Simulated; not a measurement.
# Ba2Ni2Cl8, r2SCAN: a self-consistent calculation at fixed positions

Program: an electronic-structure code (development build), plane waves with its own PAW datasets. The cell is a known structure type with other elements put in, at an estimated volume. It was generated, and needn't be a real material.

## Input

Lengths are in Å, energies in eV and positions fractional. Keys for the starting density, mixing and convergence are left out.

```yaml
crystal:
  lattice:
    - [4.981814, 0.0, 0.0]
    - [2.490907, -8.679336, 0.0]
    - [0.0, 0.0, -6.956645]
  atoms:
    - { symbol: Ba, position: [0.14581, 0.70838, 0.24417] }
    - { symbol: Ba, position: [0.85419, 0.29162, 0.74417] }
    - { symbol: Ni, position: [0.41216, 0.17568, 0.2805] }
    - { symbol: Ni, position: [0.58784, 0.82432, 0.7805] }
    - { symbol: Cl, position: [0.302, 0.396, 0.4826] }
    - { symbol: Cl, position: [0.698, 0.604, 0.9826] }
    - { symbol: Cl, position: [0.3329, 0.3342, 0.0107] }
    - { symbol: Cl, position: [0.6671, 0.6658, 0.5107] }
    - { symbol: Cl, position: [0.5243, 0.9514, 0.0939] }
    - { symbol: Cl, position: [0.4757, 0.0486, 0.5939] }
    - { symbol: Cl, position: [0.9202, 0.1596, 0.2853] }
    - { symbol: Cl, position: [0.0798, 0.8404, 0.7853] }
kpoints:
  mp_grid: { grid: [4, 2, 3], shift: [0.0, 0.5, 0.0] }
magnetization:
  spin_polarized: false
scf:
  occupations: { method: fermi_dirac }
  lower_state_search: "off"
hamiltonian:
  pseudopotentials: { kind: paw }
  xc: r2scan
basis:
  ecutwfc: 500
```

## Result

- Free energy: -32308.9434 eV per cell, -2692.4119 eV per atom (its zero depends on the PAW datasets)
- Energy extrapolated to zero smearing: -32308.8351 eV per cell
- Valence electrons: 112
- k-points at the start of the run: 8
- Spin: not polarised

Electrons near each atom are the smooth valence density's integral over a sphere (radii in Å: Ba 1.40, Ni 1.38, Cl 1.28). The spheres may overlap, only waves up to 11 Å⁻¹ are summed, and the values aren't ionic charges.

| Atom | Electrons |
|---|---|
| Ba 1 | 7.27 |
| Ba 2 | 7.27 |
| Ni 3 | 17.34 |
| Ni 4 | 17.34 |
| Cl 5 | 6.27 |
| Cl 6 | 6.27 |
| Cl 7 | 6.27 |
| Cl 8 | 6.27 |
| Cl 9 | 6.25 |
| Cl 10 | 6.25 |
| Cl 11 | 6.22 |
| Cl 12 | 6.22 |

Long-wave Fourier components of the smooth valence density, as its integral over the cell times exp(-iG·r), in electrons:

| h k l | d, Å | Re | Im |
|---|---|---|---|
| 0 1 0 | 8.679 | 13.6 | 0.00 |
| 0 1 1 | 5.428 | -24.4 | 8.01 |
| 0 1 -1 | 5.428 | 24.4 | 8.01 |
| 1 0 0 | 4.788 | -29.4 | 0.00 |
| 1 1 0 | 4.788 | -29.4 | 0.00 |
| 0 2 0 | 4.340 | -26.3 | 0.00 |
| 1 0 1 | 3.944 | -19.6 | 3.57 |
| 1 0 -1 | 3.944 | 19.6 | 3.57 |
| 1 1 1 | 3.944 | 19.6 | -3.57 |
| 1 1 -1 | 3.944 | -19.6 | -3.57 |
| 1 2 0 | 3.775 | 2.92 | 0.00 |
| 1 -1 0 | 3.775 | 2.92 | 0.00 |
| 0 2 1 | 3.682 | -31.3 | 9.57 |
| 0 2 -1 | 3.682 | 31.3 | 9.57 |

This state isn't known to be the ground state.
